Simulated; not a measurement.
# Eu4C4Ge4, PBE: a self-consistent calculation at fixed positions

Program: an electronic-structure code (development build), plane waves with its own PAW datasets. The cell is a known structure type with other elements put in, then strained and with its atoms displaced. It was generated, and needn't be a real material.

## Input

Lengths are in Å, energies in eV and positions fractional. Keys for the starting density, mixing and convergence are left out.

```yaml
crystal:
  lattice:
    - [1.977583, 3.434961, -0.007192]
    - [-2.006327, 3.451556, -0.037383]
    - [0.127722, -0.108872, 16.510848]
  atoms:
    - { symbol: Eu, position: [0.996435, 0.000204, 0.998198] }
    - { symbol: Eu, position: [0.988718, 0.003087, 0.500216] }
    - { symbol: Eu, position: [0.990504, 0.007425, 0.250805] }
    - { symbol: Eu, position: [0.982535, 0.021258, 0.749609] }
    - { symbol: C, position: [0.659358, 0.686743, 0.142816] }
    - { symbol: C, position: [0.321146, 0.362244, 0.647491] }
    - { symbol: C, position: [0.654185, 0.681085, 0.349903] }
    - { symbol: C, position: [0.33917, 0.331417, 0.855767] }
    - { symbol: Ge, position: [0.329322, 0.350097, 0.108544] }
    - { symbol: Ge, position: [0.671986, 0.636412, 0.611879] }
    - { symbol: Ge, position: [0.358303, 0.313775, 0.386804] }
    - { symbol: Ge, position: [0.658509, 0.684915, 0.886959] }
kpoints:
  mp_grid: { grid: [5, 5, 1], shift: [0.0, 0.5, 0.0] }
magnetization:
  spin_polarized: false
scf:
  occupations: { method: fermi_dirac }
  lower_state_search: "off"
hamiltonian:
  pseudopotentials: { kind: paw }
  xc: pbe
basis:
  ecutwfc: 420
```

## Result

- Free energy: -53219.2593 eV per cell, -4434.9383 eV per atom (its zero depends on the PAW datasets)
- Energy extrapolated to zero smearing: -53217.7006 eV per cell
- Valence electrons: 140
- k-points at the start of the run: 13
- Spin: not polarised

Electrons near each atom are the smooth valence density's integral over a sphere (radii in Å: Eu 1.40, C 1.06, Ge 1.40). The spheres may overlap, only waves up to 11 Å⁻¹ are summed, and the values aren't ionic charges.

| Atom | Electrons |
|---|---|
| Eu 1 | 14.79 |
| Eu 2 | 14.80 |
| Eu 3 | 14.70 |
| Eu 4 | 14.71 |
| C 5 | 3.36 |
| C 6 | 3.38 |
| C 7 | 3.37 |
| C 8 | 3.38 |
| Ge 9 | 12.91 |
| Ge 10 | 12.95 |
| Ge 11 | 12.92 |
| Ge 12 | 12.94 |

Long-wave Fourier components of the smooth valence density, as its integral over the cell times exp(-iG·r), in electrons:

| h k l | d, Å | Re | Im |
|---|---|---|---|
| 0 0 1 | 16.508 | 0.28 | 0.41 |
| 0 0 2 | 8.254 | 4.87 | 0.51 |
| 0 0 3 | 5.503 | 1.28 | 0.25 |
| 0 0 4 | 4.127 | -3.94 | -1.45 |
| 0 1 0 | 3.460 | 16.6 | -2.22 |
| 1 1 0 | 3.443 | 18.8 | 1.18 |
| 1 0 0 | 3.436 | 15.1 | 3.31 |
| 0 1 -1 | 3.400 | 15.0 | 3.30 |
| 1 1 -1 | 3.379 | -18.3 | 0.43 |
| 0 1 1 | 3.373 | -13.8 | 0.84 |
| 1 0 1 | 3.368 | -15.4 | -0.77 |
| 1 1 1 | 3.362 | 15.0 | 1.19 |
| 1 0 -1 | 3.359 | 16.0 | -2.64 |
| 0 0 5 | 3.302 | -1.59 | -0.31 |

This state isn't known to be the ground state.
